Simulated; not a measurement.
# O2Sb4Ba4Mn4, PBE +U: a self-consistent calculation at fixed positions

Program: an electronic-structure code (development build), plane waves with its own PAW datasets. The cell is strained, with displaced atoms. It was generated, and needn't be a real material.

## Input

Lengths are in Å, energies in eV and positions fractional. Keys for the starting density, mixing and convergence are left out.

```yaml
crystal:
  lattice:
    - [4.559559, -0.065444, 0.033667]
    - [-2.336455, 4.134849, -0.034899]
    - [0.143245, -0.088758, 19.375705]
  atoms:
    - { symbol: O, position: [0.345153, 0.654815, 0.752536] }
    - { symbol: O, position: [0.65284, 0.324909, 0.250448] }
    - { symbol: Sb, position: [0.341961, 0.633608, 0.392012] }
    - { symbol: Sb, position: [0.674642, 0.326894, 0.88358] }
    - { symbol: Sb, position: [0.374784, 0.714595, 0.120708] }
    - { symbol: Sb, position: [0.668269, 0.354802, 0.61306] }
    - { symbol: Ba, position: [0.018065, 0.003705, 0.255494] }
    - { symbol: Ba, position: [0.950764, 0.975009, 0.755981] }
    - { symbol: Ba, position: [0.992565, 0.011977, 0.00036] }
    - { symbol: Ba, position: [0.049576, 0.034695, 0.495551] }
    - { symbol: Mn, position: [0.370968, 0.691593, 0.652807] }
    - { symbol: Mn, position: [0.727119, 0.366158, 0.158636] }
    - { symbol: Mn, position: [0.301579, 0.685735, 0.84601] }
    - { symbol: Mn, position: [0.695991, 0.356678, 0.357691] }
kpoints:
  mp_grid: { grid: [5, 5, 1], shift: [0.0, 0.0, 0.0] }
magnetization:
  spin_polarized: true
scf:
  occupations: { method: fermi_dirac }
hamiltonian:
  pseudopotentials: { kind: paw }
  xc: pbe
  hubbard:
    projectors: all-electron-ortho-atomic
    sites: [{ species: Mn, l: d, u_eff: 4.18 }]
basis:
  ecutwfc: 420
```

## Result

- Free energy: -66469.2195 eV per cell, -4747.8014 eV per atom (its zero depends on the PAW datasets)
- Energy extrapolated to zero smearing: -66469.2064 eV per cell
- Valence electrons: 172
- k-points at the start of the run: 13
- Spin: collinear
- Total spin moment of the cell: about 0.0 μB

Electrons near each atom are the smooth valence density's integral over a sphere (radii in Å: O 0.95, Sb 1.40, Ba 1.40, Mn 1.40). The spheres may overlap, only waves up to 11 Å⁻¹ are summed, and the values aren't ionic charges. The spin moments are the program's own, from other spheres that don't overlap.

| Atom | Electrons | Spin moment, μB |
|---|---|---|
| O 1 | 5.79 | 0.02 |
| O 2 | 5.76 | -0.02 |
| Sb 3 | 13.37 | -0.03 |
| Sb 4 | 13.33 | -0.02 |
| Sb 5 | 13.30 | 0.03 |
| Sb 6 | 13.28 | 0.03 |
| Ba 7 | 7.45 | 0.00 |
| Ba 8 | 7.48 | 0.00 |
| Ba 9 | 7.36 | 0.00 |
| Ba 10 | 7.41 | 0.00 |
| Mn 11 | 14.20 | -3.77 |
| Mn 12 | 14.52 | -3.52 |
| Mn 13 | 14.50 | 3.56 |
| Mn 14 | 14.10 | 3.93 |

Long-wave Fourier components of the smooth valence density, as its integral over the cell times exp(-iG·r), in electrons:

| h k l | d, Å | Re | Im |
|---|---|---|---|
| 0 0 1 | 19.374 | -2.19 | 0.13 |
| 0 0 2 | 9.687 | -23.3 | 2.51 |
| 0 0 3 | 6.458 | -5.00 | -1.95 |
| 0 0 4 | 4.843 | -49.3 | 4.98 |
| 0 1 0 | 4.101 | -30.5 | 3.17 |
| 1 -1 0 | 4.032 | -30.8 | 0.99 |
| 0 1 -1 | 4.019 | 23.4 | -0.27 |
| 0 1 1 | 4.005 | -12.4 | 5.23 |
| 1 -1 1 | 3.961 | -21.6 | -0.59 |
| 1 0 0 | 3.937 | -27.3 | 5.02 |
| 1 -1 -1 | 3.934 | 9.86 | 1.36 |
| 0 0 5 | 3.875 | 9.16 | -1.85 |
| 1 0 1 | 3.865 | 20.9 | -2.08 |
| 1 0 -1 | 3.852 | -13.6 | 4.56 |

This state isn't known to be the ground state.
